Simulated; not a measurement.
# P8Cr4, r2SCAN: a self-consistent calculation at fixed positions

Program: an electronic-structure code (development build), plane waves with its own PAW datasets. The cell is strained, with displaced atoms. It was generated, and needn't be a real material.

## Input

Lengths are in Å, energies in eV and positions fractional. Keys for the starting density, mixing and convergence are left out.

```yaml
crystal:
  lattice:
    - [0.002554, 6.209418, 0.005132]
    - [4.130443, -1.550626, -0.002984]
    - [-0.616267, -1.557839, -6.23548]
  atoms:
    - { symbol: P, position: [0.605723, 0.8171, 0.578862] }
    - { symbol: P, position: [0.105395, 0.811131, 0.596237] }
    - { symbol: P, position: [0.910035, 0.197617, 0.401205] }
    - { symbol: P, position: [0.3952, 0.208383, 0.390661] }
    - { symbol: P, position: [0.059298, 0.274853, 0.977117] }
    - { symbol: P, position: [0.551158, 0.246761, 0.966713] }
    - { symbol: P, position: [0.438061, 0.747162, 0.01595] }
    - { symbol: P, position: [0.939135, 0.716472, 0.028527] }
    - { symbol: Cr, position: [0.777135, 0.382842, 0.710294] }
    - { symbol: Cr, position: [0.27496, 0.390087, 0.699353] }
    - { symbol: Cr, position: [0.738765, 0.622735, 0.28631] }
    - { symbol: Cr, position: [0.216046, 0.607558, 0.289102] }
kpoints:
  mp_grid: { grid: [3, 5, 3], shift: [0.0, 0.5, 0.0] }
magnetization:
  spin_polarized: false
scf:
  occupations: { method: fermi_dirac, width: 0.0232 }
  lower_state_search: "off"
hamiltonian:
  pseudopotentials: { kind: paw }
  xc: r2scan
basis:
  ecutwfc: 500
```

## Result

- Free energy: -19607.5175 eV per cell, -1633.9598 eV per atom (its zero depends on the PAW datasets)
- Energy extrapolated to zero smearing: -19607.5141 eV per cell
- Valence electrons: 96
- k-points at the start of the run: 23
- Spin: not polarised

Electrons near each atom are the smooth valence density's integral over a sphere (radii in Å: P 1.39, Cr 1.40). The spheres may overlap, only waves up to 11 Å⁻¹ are summed, and the values aren't ionic charges.

| Atom | Electrons |
|---|---|
| P 1 | 4.72 |
| P 2 | 4.75 |
| P 3 | 4.82 |
| P 4 | 4.71 |
| P 5 | 4.97 |
| P 6 | 5.01 |
| P 7 | 4.98 |
| P 8 | 5.07 |
| Cr 9 | 13.95 |
| Cr 10 | 13.95 |
| Cr 11 | 13.97 |
| Cr 12 | 14.11 |

Long-wave Fourier components of the smooth valence density, as the integral over the cell of the density times exp(-iG·r), in electrons:

| h k l | d, Å | Re | Im |
|---|---|---|---|
| 0 0 1 | 6.234 | -10.4 | -0.70 |
| 1 0 0 | 5.614 | 2.08 | -0.24 |
| 1 0 -1 | 4.845 | -0.55 | 2.36 |
| 0 1 0 | 4.111 | -30.7 | -0.07 |
| 1 -1 0 | 4.101 | -1.31 | 0.22 |
| 1 0 1 | 3.719 | -0.37 | -0.74 |
| 0 1 -1 | 3.598 | -18.5 | 0.22 |
| 1 -1 -1 | 3.582 | -0.53 | -0.25 |
| 1 -1 1 | 3.290 | -1.66 | -1.51 |
| 0 1 1 | 3.288 | 26.8 | 0.70 |
| 0 0 2 | 3.117 | -23.8 | -0.99 |
| 1 0 -2 | 3.087 | -0.72 | -1.03 |
| 1 1 0 | 2.859 | -2.25 | 1.41 |
| 2 0 -1 | 2.852 | 18.6 | -0.12 |

This state isn't known to be the ground state. Spin polarisation was switched off, and a magnetic state may lie much lower.
